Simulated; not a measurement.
# CrGe4, revPBE: a self-consistent calculation at fixed positions

Program: an electronic-structure code (development build), plane waves with its own PAW datasets. The system is an isolated atom, molecule or cluster in a periodic box.

## Input

Lengths are in Å, energies in eV and positions fractional. Keys for the starting density, mixing and convergence are left out.

```yaml
crystal:
  lattice:
    - [12.335594, 0.0, 0.0]
    - [0.0, 12.425964, 0.0]
    - [0.0, 0.0, 12.264817]
  atoms:
    - { symbol: Cr, position: [0.490603862, 0.501841753, 0.515427796] }
    - { symbol: Ge, position: [0.359739094, 0.357122839, 0.591296689] }
    - { symbol: Ge, position: [0.620715303, 0.642877161, 0.441930601] }
    - { symbol: Ge, position: [0.54291515, 0.370124935, 0.361815068] }
    - { symbol: Ge, position: [0.640260906, 0.423712622, 0.638184932] }
kpoints:
  mp_grid: { grid: [1, 1, 1], shift: [0.0, 0.0, 0.0] }
magnetization:
  spin_polarized: false
scf:
  occupations: { method: gaussian, width: 0.1395 }
  lower_state_search: "off"
hamiltonian:
  pseudopotentials: { kind: paw }
  xc: revpbe
basis:
  ecutwfc: 420
```

## Result

- Free energy: -20567.9011 eV per cell, -4113.5802 eV per atom (its zero depends on the PAW datasets)
- Energy extrapolated to zero smearing: -20567.8184 eV per cell
- Valence electrons: 70
- k-points at the start of the run: 1
- Spin: not polarised

Electrons near each atom are the smooth valence density's integral over a sphere (radii in Å: Cr 1.40, Ge 1.40). The spheres may overlap, only waves up to 11 Å⁻¹ are summed, and the values aren't ionic charges.

| Atom | Electrons |
|---|---|
| Cr 1 | 13.14 |
| Ge 2 | 12.44 |
| Ge 3 | 12.46 |
| Ge 4 | 12.45 |
| Ge 5 | 12.45 |

Long-wave Fourier components of the smooth valence density, as its integral over the cell times exp(-iG·r), in electrons:

| h k l | d, Å | Re | Im |
|---|---|---|---|
| 0 1 0 | 12.426 | -51.9 | -16.1 |
| 1 0 0 | 12.336 | -53.8 | 12.3 |
| 0 0 1 | 12.265 | -55.2 | 3.82 |
| 1 1 0 | 8.754 | 32.8 | 2.08 |
| 1 -1 0 | 8.754 | 48.5 | -22.2 |
| 0 1 1 | 8.729 | 47.8 | 4.26 |
| 0 1 -1 | 8.729 | 34.6 | 13.9 |
| 1 0 1 | 8.697 | 46.6 | -7.19 |
| 1 0 -1 | 8.697 | 39.1 | -9.00 |
| 1 1 1 | 7.125 | -26.7 | 0.57 |
| 1 1 -1 | 7.125 | -21.9 | -1.11 |
| 1 -1 1 | 7.125 | -39.6 | 14.4 |
| 1 -1 -1 | 7.125 | -42.8 | 12.1 |
| 0 2 0 | 6.213 | 13.4 | 22.6 |

This state isn't known to be the ground state.
